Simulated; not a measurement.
# BiCm, PBE +U: a self-consistent calculation at fixed positions

Program: an electronic-structure code (development build), plane waves with its own PAW datasets. The cell is strained, with displaced atoms. It was generated, and needn't be a real material.

## Input

Lengths are in Å, energies in eV and positions fractional. Keys for the starting density, mixing and convergence are left out.

```yaml
crystal:
  lattice:
    - [-0.025865, 3.090147, 3.104854]
    - [3.144416, -0.05246, 3.131449]
    - [3.158343, 3.130668, -0.066386]
  atoms:
    - { symbol: Bi, position: [0.110757, 0.96775, 0.956766] }
    - { symbol: Cm, position: [0.580939, 0.397636, 0.504339] }
kpoints:
  mp_grid: { grid: [5, 5, 5], shift: [0.0, 0.0, 0.5] }
magnetization:
  spin_polarized: true
scf:
  occupations: { method: cold, width: 0.189 }
hamiltonian:
  pseudopotentials: { kind: paw }
  xc: pbe
  hubbard: { projectors: atomic, sites: [{ species: Cm, l: f, u_eff: 6.69 }] }
basis:
  ecutwfc: 420
```

## Result

- Free energy: -28591.4645 eV per cell, -14295.7322 eV per atom (its zero depends on the PAW datasets)
- Energy extrapolated to zero smearing: -28591.4648 eV per cell
- Valence electrons: 33
- k-points at the start of the run: 63
- Spin: collinear
- Total spin moment of the cell: about 7.0 μB

Electrons near each atom are the smooth valence density's integral over a sphere (radii in Å: Bi 1.40, Cm 1.40). The spheres may overlap, only waves up to 11 Å⁻¹ are summed, and the values aren't ionic charges. The spin moments are the program's own, from other spheres that don't overlap.

| Atom | Electrons | Spin moment, μB |
|---|---|---|
| Bi 1 | 13.15 | -0.08 |
| Cm 2 | 15.33 | 6.82 |

Eigenvalues of the Hubbard occupation matrices (spin up; spin down):

- Cm 2 5f: 1.00 1.00 1.00 1.00 1.00 1.00 1.00; 0.00 0.01 0.01 0.01 0.01 0.01 0.01

Long-wave Fourier components of the smooth valence density, as its integral over the cell times exp(-iG·r), in electrons:

| h k l | d, Å | Re | Im |
|---|---|---|---|
| 0 0 1 | 3.684 | -2.08 | 2.91 |
| 0 1 0 | 3.663 | 0.35 | -4.88 |
| 1 0 0 | 3.622 | -2.51 | -0.64 |
| 1 1 1 | 3.582 | -1.87 | -3.28 |
| 0 1 1 | 3.164 | 15.6 | 9.61 |
| 1 1 0 | 3.150 | 17.2 | -2.63 |
| 1 0 1 | 3.136 | 16.1 | -8.48 |
| 0 1 -1 | 2.256 | 10.5 | 3.78 |
| 1 0 -1 | 2.247 | 8.88 | -7.42 |
| 1 -1 0 | 2.232 | 5.93 | -10.1 |
| 1 1 2 | 2.223 | 11.7 | 0.78 |
| 1 2 1 | 2.218 | 9.95 | 4.34 |
| 2 1 1 | 2.190 | 8.94 | -6.51 |
| 1 1 -1 | 1.921 | -2.19 | -3.53 |

This state isn't known to be the ground state. An open f shell has many self-consistent states, and a run often ends in a higher one.
